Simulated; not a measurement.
# MgTm, a composed functional: a self-consistent calculation at fixed positions

Program: an electronic-structure code (development build), plane waves with its own PAW datasets. The cell matches entry 1538871 of the Crystallography Open Database, at 0.960 times its volume per atom.

## Input

Lengths are in Å, energies in eV and positions fractional. Keys for the starting density, mixing and convergence are left out.

```yaml
crystal:
  lattice:
    - [3.69863376, 0.0, 0.0]
    - [0.0, 3.69863376, 0.0]
    - [0.0, 0.0, 3.69863376]
  atoms:
    - { symbol: Mg, position: [0.0, 0.0, 0.0] }
    - { symbol: Tm, position: [0.5, 0.5, 0.5] }
kpoints:
  mp_grid: { grid: [5, 5, 5], shift: [0.5, 0.5, 0.5] }
magnetization:
  spin_polarized: false
scf:
  occupations: { method: fermi_dirac }
  lower_state_search: "off"
hamiltonian:
  pseudopotentials: { kind: paw }
  xc: { exchange: { slater: 0.63, b88: 0.37 }, correlation: vwn5 }
basis:
  ecutwfc: 420
```

## Result

- Free energy: -14725.2194 eV per cell, -7362.6097 eV per atom (its zero depends on the PAW datasets)
- Energy extrapolated to zero smearing: -14725.0374 eV per cell
- Valence electrons: 33
- k-points at the start of the run: 10
- Spin: not polarised

Electrons near each atom are the smooth valence density's integral over a sphere (radii in Å: Mg 1.40, Tm 1.40). The spheres may overlap, only waves up to 11 Å⁻¹ are summed, and the values aren't ionic charges.

| Atom | Electrons |
|---|---|
| Mg 1 | 9.00 |
| Tm 2 | 20.94 |

Long-wave Fourier components of the smooth valence density, as its integral over the cell times exp(-iG·r), in electrons:

| h k l | d, Å | Re | Im |
|---|---|---|---|
| 0 0 1 | 3.699 | -9.76 | 0.00 |
| 0 1 0 | 3.699 | -9.76 | 0.00 |
| 1 0 0 | 3.699 | -9.76 | 0.00 |
| 0 1 1 | 2.615 | 21.2 | 0.00 |
| 0 1 -1 | 2.615 | 21.2 | 0.00 |
| 1 0 1 | 2.615 | 21.2 | 0.00 |
| 1 0 -1 | 2.615 | 21.2 | 0.00 |
| 1 1 0 | 2.615 | 21.2 | 0.00 |
| 1 -1 0 | 2.615 | 21.2 | 0.00 |
| 1 1 1 | 2.135 | -6.53 | 0.00 |
| 1 1 -1 | 2.135 | -6.53 | 0.00 |
| 1 -1 1 | 2.135 | -6.53 | 0.00 |
| 1 -1 -1 | 2.135 | -6.53 | 0.00 |
| 0 0 2 | 1.849 | 16.3 | 0.00 |

This state isn't known to be the ground state.
